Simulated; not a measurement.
# ZnLuF2, r2SCAN: a self-consistent calculation at fixed positions

Program: an electronic-structure code (development build), plane waves with its own PAW datasets. The cell is a known structure type with other elements put in, at an estimated volume. It was generated, and needn't be a real material.

## Input

Lengths are in Å, energies in eV and positions fractional. Keys for the starting density, mixing and convergence are left out.

```yaml
crystal:
  lattice:
    - [3.025164, 0.0, 0.0]
    - [-1.512582, 2.619872, 0.0]
    - [0.0, -1.746578, 5.679594]
  atoms:
    - { symbol: Zn, position: [0.0, 0.0, 0.0] }
    - { symbol: Lu, position: [0.5, 0.0, 0.5] }
    - { symbol: F, position: [0.223, 0.446, 0.669] }
    - { symbol: F, position: [0.777, 0.554, 0.331] }
kpoints:
  mp_grid: { grid: [7, 7, 3], shift: [0.0, 0.0, 0.5] }
magnetization:
  spin_polarized: false
scf:
  occupations: { method: fermi_dirac }
  lower_state_search: "off"
hamiltonian:
  pseudopotentials: { kind: paw }
  xc: r2scan
basis:
  ecutwfc: 500
```

## Result

- Free energy: -19687.5249 eV per cell, -4921.8812 eV per atom (its zero depends on the PAW datasets)
- Energy extrapolated to zero smearing: -19687.4849 eV per cell
- Valence electrons: 51
- k-points at the start of the run: 44
- Spin: not polarised

Electrons near each atom are the smooth valence density's integral over a sphere (radii in Å: Zn 1.40, Lu 1.40, F 0.96). The spheres may overlap, only waves up to 11 Å⁻¹ are summed, and the values aren't ionic charges.

| Atom | Electrons |
|---|---|
| Zn 1 | 11.20 |
| Lu 2 | 24.27 |
| F 3 | 6.99 |
| F 4 | 6.99 |

Long-wave Fourier components of the smooth valence density, as its integral over the cell times exp(-iG·r), in electrons:

| h k l | d, Å | Re | Im |
|---|---|---|---|
| 0 0 1 | 5.680 | -17.5 | 0.00 |
| 0 0 2 | 2.840 | 19.6 | 0.00 |
| 0 1 -1 | 2.589 | -6.35 | 0.00 |
| 1 0 0 | 2.589 | -6.35 | 0.00 |
| 1 -1 0 | 2.589 | -6.35 | 0.00 |
| 0 1 0 | 2.504 | 13.7 | 0.00 |
| 1 0 -1 | 2.504 | 13.7 | 0.00 |
| 1 -1 1 | 2.504 | 13.7 | 0.00 |
| 0 1 -2 | 2.232 | 27.9 | 0.00 |
| 1 0 1 | 2.232 | 27.9 | 0.00 |
| 1 -1 -1 | 2.232 | 27.9 | 0.00 |
| 0 1 1 | 2.077 | -0.17 | 0.00 |
| 1 0 -2 | 2.077 | -0.17 | 0.00 |
| 1 -1 2 | 2.077 | -0.17 | 0.00 |

This state isn't known to be the ground state.
